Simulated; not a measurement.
# Cl6Eu2, r2SCAN +U: a self-consistent calculation at fixed positions

Program: an electronic-structure code (development build), plane waves with its own PAW datasets. The cell is a known structure type with other elements put in, at an estimated volume. It was generated, and needn't be a real material.

## Input

Lengths are in Å, energies in eV and positions fractional. Keys for the starting density, mixing and convergence are left out.

```yaml
crystal:
  lattice:
    - [7.429653, 0.0, 0.0]
    - [-3.714826, 6.434268, 0.0]
    - [0.0, 0.0, 4.241202]
  atoms:
    - { symbol: Cl, position: [0.3877, 0.3019, 0.25] }
    - { symbol: Cl, position: [0.0858, 0.3877, 0.75] }
    - { symbol: Cl, position: [0.6981, 0.0858, 0.25] }
    - { symbol: Cl, position: [0.6123, 0.6981, 0.75] }
    - { symbol: Cl, position: [0.9142, 0.6123, 0.25] }
    - { symbol: Cl, position: [0.3019, 0.9142, 0.75] }
    - { symbol: Eu, position: [0.3333, 0.6667, 0.25], spin: 7.0 }
    - { symbol: Eu, position: [0.6666, 0.3333, 0.75], spin: 7.0 }
kpoints:
  mp_grid: { grid: [3, 3, 4], shift: [0.0, 0.0, 0.5] }
magnetization:
  spin_polarized: true
scf:
  occupations: { method: cold, width: 0.1071 }
hamiltonian:
  pseudopotentials: { kind: paw }
  xc: r2scan
  hubbard:
    projectors: atomic
    sites: [{ species: Eu, l: f, u: 5.61, j: 0.47 }]
    double_counting: amf
basis:
  ecutwfc: 500
```

## Result

- Free energy: -24093.2261 eV per cell, -3011.6533 eV per atom (its zero depends on the PAW datasets)
- Energy extrapolated to zero smearing: -24093.2261 eV per cell
- Valence electrons: 76
- k-points at the start of the run: 18 (the crystal's symmetry wasn't imposed)
- Spin: collinear, with every site's spin moment under 0.01 μB

Electrons near each atom are the smooth valence density's integral over a sphere (radii in Å: Cl 1.28, Eu 1.40). The spheres may overlap, only waves up to 11 Å⁻¹ are summed, and the values aren't ionic charges.

| Atom | Electrons |
|---|---|
| Cl 1 | 6.26 |
| Cl 2 | 6.26 |
| Cl 3 | 6.26 |
| Cl 4 | 6.26 |
| Cl 5 | 6.26 |
| Cl 6 | 6.26 |
| Eu 7 | 14.37 |
| Eu 8 | 14.37 |

Long-wave Fourier components of the smooth valence density, as its integral over the cell times exp(-iG·r), in electrons:

| h k l | d, Å | Re | Im |
|---|---|---|---|
| 1 0 0 | 6.434 | -16.9 | 0.00 |
| 0 1 0 | 6.434 | -16.9 | 0.00 |
| 1 -1 0 | 6.434 | -16.9 | 0.00 |
| 1 1 0 | 3.715 | 11.9 | 0.01 |
| 2 -1 0 | 3.715 | 12.0 | 0.01 |
| 1 -2 0 | 3.715 | 11.9 | 0.01 |
| 1 0 1 | 3.541 | -11.5 | -0.01 |
| 1 0 -1 | 3.541 | 11.5 | 0.01 |
| 0 1 1 | 3.541 | 11.5 | 0.00 |
| 0 1 -1 | 3.541 | -11.5 | 0.00 |
| 1 -1 1 | 3.541 | 11.5 | 0.01 |
| 1 -1 -1 | 3.541 | -11.5 | -0.01 |
| 2 0 0 | 3.217 | -11.0 | -0.01 |
| 0 2 0 | 3.217 | -11.1 | 0.00 |

This state isn't known to be the ground state.
